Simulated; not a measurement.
# Sr2IrMoF6, a composed functional: a self-consistent calculation at fixed positions

Program: an electronic-structure code (development build), plane waves with its own PAW datasets. The cell is a known structure type with other elements put in, then strained and with its atoms displaced. It was generated, and needn't be a real material.

## Input

Lengths are in Å, energies in eV and positions fractional. Keys for the starting density, mixing and convergence are left out.

```yaml
crystal:
  lattice:
    - [-0.036171, 5.828454, 0.00446]
    - [5.791579, -0.036171, -0.051601]
    - [2.914586, 2.892954, -4.175454]
  atoms:
    - { symbol: Sr, position: [0.741437, 0.290829, 0.457067] }
    - { symbol: Sr, position: [0.274192, 0.751072, 0.522896] }
    - { symbol: Ir, position: [0.996094, 0.985399, 0.037084] }
    - { symbol: Mo, position: [0.537765, 0.50023, 0.953641] }
    - { symbol: F, position: [0.226913, 0.251135, 0.482088] }
    - { symbol: F, position: [0.750205, 0.719909, 0.505591] }
    - { symbol: F, position: [0.312629, 0.297428, 0.973233] }
    - { symbol: F, position: [0.272075, 0.727805, 0.991851] }
    - { symbol: F, position: [0.711449, 0.801046, 0.983829] }
    - { symbol: F, position: [0.803939, 0.251066, 0.975564] }
kpoints:
  mp_grid: { grid: [4, 4, 4], shift: [0.5, 0.5, 0.5] }
magnetization:
  spin_polarized: false
scf:
  occupations: { method: gaussian, width: 0.094 }
  lower_state_search: "off"
hamiltonian:
  pseudopotentials: { kind: paw }
  xc: { exchange: r2scan, correlation: pbe }
basis:
  ecutwfc: 500
```

## Result

- Free energy: -28877.8403 eV per cell, -2887.7840 eV per atom (its zero depends on the PAW datasets)
- Energy extrapolated to zero smearing: -28877.8203 eV per cell
- Valence electrons: 93
- k-points at the start of the run: 32
- Spin: not polarised

Electrons near each atom are the smooth valence density's integral over a sphere (radii in Å: Sr 1.40, Ir 1.40, Mo 1.40, F 0.96). The spheres may overlap, only waves up to 11 Å⁻¹ are summed, and the values aren't ionic charges.

| Atom | Electrons |
|---|---|
| Sr 1 | 7.99 |
| Sr 2 | 7.99 |
| Ir 3 | 16.33 |
| Mo 4 | 14.10 |
| F 5 | 6.75 |
| F 6 | 6.94 |
| F 7 | 7.01 |
| F 8 | 6.79 |
| F 9 | 6.79 |
| F 10 | 6.86 |

Long-wave Fourier components of the smooth valence density, as its integral over the cell times exp(-iG·r), in electrons:

| h k l | d, Å | Re | Im |
|---|---|---|---|
| 0 1 1 | 4.790 | 2.56 | -4.90 |
| 1 0 0 | 4.773 | -0.06 | 3.00 |
| 1 0 1 | 4.767 | 1.95 | -3.73 |
| 0 1 0 | 4.710 | -0.92 | 1.27 |
| 0 0 1 | 4.151 | 22.2 | 1.54 |
| 1 -1 0 | 4.133 | 22.2 | 1.85 |
| 1 1 1 | 4.082 | 23.1 | 4.87 |
| 1 -1 -1 | 2.949 | 15.0 | 3.82 |
| 1 1 2 | 2.928 | 14.5 | -2.35 |
| 2 0 1 | 2.914 | 16.7 | 2.40 |
| 1 -1 1 | 2.909 | 13.5 | 4.23 |
| 0 2 1 | 2.895 | 16.2 | 4.74 |
| 1 1 0 | 2.894 | 16.0 | -2.09 |
| 0 1 2 | 2.514 | 5.93 | -6.45 |

This state isn't known to be the ground state.
